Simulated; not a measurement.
# Zn2Ag2F6, a composed functional: a self-consistent calculation at fixed positions

Program: an electronic-structure code (development build), plane waves with its own PAW datasets. The cell is disordered. It was generated, and needn't be a real material.

## Input

Lengths are in Å, energies in eV and positions fractional. Keys for the starting density, mixing and convergence are left out.

```yaml
crystal:
  lattice:
    - [3.691885, 0.011927, -3.43067]
    - [-0.473406, 5.508316, -0.17566]
    - [4.833874, -0.003662, 1.530546]
  atoms:
    - { symbol: Zn, position: [0.056336, 0.185924, 0.688771] }
    - { symbol: Zn, position: [0.69218, 0.378519, 0.268188] }
    - { symbol: Ag, position: [0.322947, 0.769187, 0.208271] }
    - { symbol: Ag, position: [0.600598, 0.954382, 0.586281] }
    - { symbol: F, position: [0.854555, 0.588068, 0.558763] }
    - { symbol: F, position: [0.05711, 0.04888, 0.087685] }
    - { symbol: F, position: [0.242545, 0.460029, 0.898728] }
    - { symbol: F, position: [0.873953, 0.81039, 0.977592] }
    - { symbol: F, position: [0.121697, 0.369402, 0.28881] }
    - { symbol: F, position: [0.437865, 0.176337, 0.066256] }
kpoints:
  mp_grid: { grid: [4, 3, 4], shift: [0.5, 0.0, 0.5] }
magnetization:
  spin_polarized: false
scf:
  occupations: { method: fermi_dirac }
  lower_state_search: "off"
hamiltonian:
  pseudopotentials: { kind: paw }
  xc: { exchange: r2scan, correlation: pbe }
basis:
  ecutwfc: 500
```

## Result

- Free energy: -26703.2942 eV per cell, -2670.3294 eV per atom (its zero depends on the PAW datasets)
- Energy extrapolated to zero smearing: -26703.2162 eV per cell
- Valence electrons: 104
- k-points at the start of the run: 24
- Spin: not polarised

Electrons near each atom are the smooth valence density's integral over a sphere (radii in Å: Zn 1.40, Ag 1.40, F 0.96). The spheres may overlap, only waves up to 11 Å⁻¹ are summed, and the values aren't ionic charges.

| Atom | Electrons |
|---|---|
| Zn 1 | 10.86 |
| Zn 2 | 10.79 |
| Ag 3 | 17.86 |
| Ag 4 | 17.85 |
| F 5 | 6.69 |
| F 6 | 6.71 |
| F 7 | 6.70 |
| F 8 | 6.65 |
| F 9 | 6.73 |
| F 10 | 6.69 |

Long-wave Fourier components of the smooth valence density, as its integral over the cell times exp(-iG·r), in electrons:

| h k l | d, Å | Re | Im |
|---|---|---|---|
| 0 1 0 | 5.508 | 9.62 | -0.30 |
| 0 0 1 | 4.396 | 1.02 | -12.4 |
| 1 0 0 | 4.385 | -0.46 | -4.73 |
| 1 0 1 | 4.355 | -5.30 | -10.1 |
| 0 1 -1 | 3.585 | -6.06 | -9.76 |
| 1 -1 1 | 3.549 | 0.08 | 6.95 |
| 1 1 0 | 3.443 | -8.07 | -6.70 |
| 1 -1 0 | 3.418 | -7.27 | 11.1 |
| 0 1 1 | 3.304 | 3.22 | 9.65 |
| 1 1 1 | 3.297 | 6.19 | -13.3 |
| 0 2 0 | 2.754 | -2.87 | 10.8 |
| 1 0 -1 | 2.542 | 11.0 | -21.6 |
| 1 0 2 | 2.524 | 1.62 | 17.2 |
| 2 0 1 | 2.518 | 3.68 | 27.4 |

This state isn't known to be the ground state.
